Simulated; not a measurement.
# Cu2Ga2Te4, a composed functional: a self-consistent calculation at fixed positions

Program: an electronic-structure code (development build), plane waves with its own PAW datasets. The cell is a known structure type with other elements put in, at an estimated volume. It was generated, and needn't be a real material.

## Input

Lengths are in Å, energies in eV and positions fractional. Keys for the starting density, mixing and convergence are left out.

```yaml
crystal:
  lattice:
    - [0.0, 5.940658, 0.0]
    - [5.940658, 0.0, 0.0]
    - [2.970329, 2.970329, -5.818165]
  atoms:
    - { symbol: Cu, position: [0.0, 0.0, 0.0] }
    - { symbol: Cu, position: [0.75, 0.25, 0.5] }
    - { symbol: Ga, position: [0.5, 0.5, 0.0] }
    - { symbol: Ga, position: [0.25, 0.75, 0.5] }
    - { symbol: Te, position: [0.375, 0.37885, 0.75] }
    - { symbol: Te, position: [0.62115, 0.125, 0.25] }
    - { symbol: Te, position: [0.875, 0.87115, 0.75] }
    - { symbol: Te, position: [0.12885, 0.625, 0.25] }
kpoints:
  mp_grid: { grid: [4, 4, 3], shift: [0.5, 0.5, 0.0] }
magnetization:
  spin_polarized: false
scf:
  occupations: { method: fermi_dirac, width: 0.0461 }
  lower_state_search: "off"
hamiltonian:
  pseudopotentials: { kind: paw }
  xc: { exchange: slater, correlation: none }
basis:
  ecutwfc: 420
```

## Result

- Free energy: -47001.1440 eV per cell, -5875.1430 eV per atom (its zero depends on the PAW datasets)
- Energy extrapolated to zero smearing: -47001.1440 eV per cell
- Valence electrons: 128
- k-points at the start of the run: 16
- Spin: not polarised

Electrons near each atom are the smooth valence density's integral over a sphere (radii in Å: Cu 1.40, Ga 1.40, Te 1.40). The spheres may overlap, only waves up to 11 Å⁻¹ are summed, and the values aren't ionic charges.

| Atom | Electrons |
|---|---|
| Cu 1 | 18.62 |
| Cu 2 | 18.62 |
| Ga 3 | 12.28 |
| Ga 4 | 12.28 |
| Te 5 | 14.32 |
| Te 6 | 14.32 |
| Te 7 | 14.32 |
| Te 8 | 14.32 |

Long-wave Fourier components of the smooth valence density, as its integral over the cell times exp(-iG·r), in electrons:

| h k l | d, Å | Re | Im |
|---|---|---|---|
| 0 1 0 | 5.291 | 5.59 | -5.59 |
| 0 1 1 | 5.291 | 5.59 | 5.59 |
| 1 0 0 | 5.291 | 5.59 | 5.59 |
| 1 0 1 | 5.291 | 5.59 | -5.59 |
| 1 1 0 | 3.406 | 50.0 | 41.4 |
| 1 1 2 | 3.406 | 50.0 | -41.4 |
| 1 -1 1 | 3.406 | 50.0 | 41.4 |
| 1 -1 -1 | 3.406 | 50.0 | -41.4 |
| 0 1 2 | 3.248 | 6.02 | -6.02 |
| 0 1 -1 | 3.248 | 6.02 | 6.02 |
| 1 0 2 | 3.248 | 6.02 | 6.02 |
| 1 0 -1 | 3.248 | 6.02 | -6.02 |
| 0 2 1 | 2.970 | 9.80 | 0.00 |
| 2 0 1 | 2.970 | 9.80 | 0.00 |

This state isn't known to be the ground state.
